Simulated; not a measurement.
# YC, PBE +U: a self-consistent calculation at fixed positions

Program: an electronic-structure code (development build), plane waves with its own PAW datasets. The cell is a known structure type with other elements put in, at an estimated volume. It was generated, and needn't be a real material.

## Input

Lengths are in Å, energies in eV and positions fractional. Keys for the starting density, mixing and convergence are left out.

```yaml
crystal:
  lattice:
    - [0.0, 2.341717, 2.341717]
    - [2.341717, 0.0, 2.341717]
    - [2.341717, 2.341717, 0.0]
  atoms:
    - { symbol: "Y", position: [0.0, 0.0, 0.0] }
    - { symbol: C, position: [0.5, 0.5, 0.5] }
kpoints:
  mp_grid: { grid: [7, 7, 7], shift: [0.0, 0.0, 0.0] }
magnetization:
  spin_polarized: false
scf:
  occupations: { method: methfessel_paxton, width: 0.0149 }
  lower_state_search: "off"
hamiltonian:
  pseudopotentials: { kind: paw }
  xc: pbe
  hubbard:
    projectors: all-electron-ortho-atomic
    sites: [{ species: "Y", l: d, u_eff: 6.07 }]
basis:
  ecutwfc: 420
```

## Result

- Free energy: -4093.7106 eV per cell, -2046.8553 eV per atom (its zero depends on the PAW datasets)
- Energy extrapolated to zero smearing: -4093.7106 eV per cell
- Valence electrons: 15
- k-points at the start of the run: 20
- Spin: not polarised

Electrons near each atom are the smooth valence density's integral over a sphere (radii in Å: Y 1.40, C 1.06). The spheres may overlap, only waves up to 11 Å⁻¹ are summed, and the values aren't ionic charges.

| Atom | Electrons |
|---|---|
| Y 1 | 9.40 |
| C 2 | 3.95 |

Eigenvalues of the Hubbard occupation matrices (for one spin):

- Y 1 4d: 0.13 0.13 0.13 0.30 0.30

Long-wave Fourier components of the smooth valence density, as its integral over the cell times exp(-iG·r), in electrons:

| h k l | d, Å | Re | Im |
|---|---|---|---|
| 0 0 1 | 2.704 | 2.45 | 0.00 |
| 0 1 0 | 2.704 | 2.45 | 0.00 |
| 1 0 0 | 2.704 | 2.45 | 0.00 |
| 1 1 1 | 2.704 | 2.45 | 0.00 |
| 0 1 1 | 2.342 | 5.63 | 0.00 |
| 1 0 1 | 2.342 | 5.63 | 0.00 |
| 1 1 0 | 2.342 | 5.63 | 0.00 |
| 0 1 -1 | 1.656 | 2.43 | 0.00 |
| 1 0 -1 | 1.656 | 2.43 | 0.00 |
| 1 1 2 | 1.656 | 2.43 | 0.00 |
| 1 2 1 | 1.656 | 2.43 | 0.00 |
| 1 -1 0 | 1.656 | 2.43 | 0.00 |
| 2 1 1 | 1.656 | 2.43 | 0.00 |
| 0 1 2 | 1.412 | 0.67 | 0.00 |

This state isn't known to be the ground state.
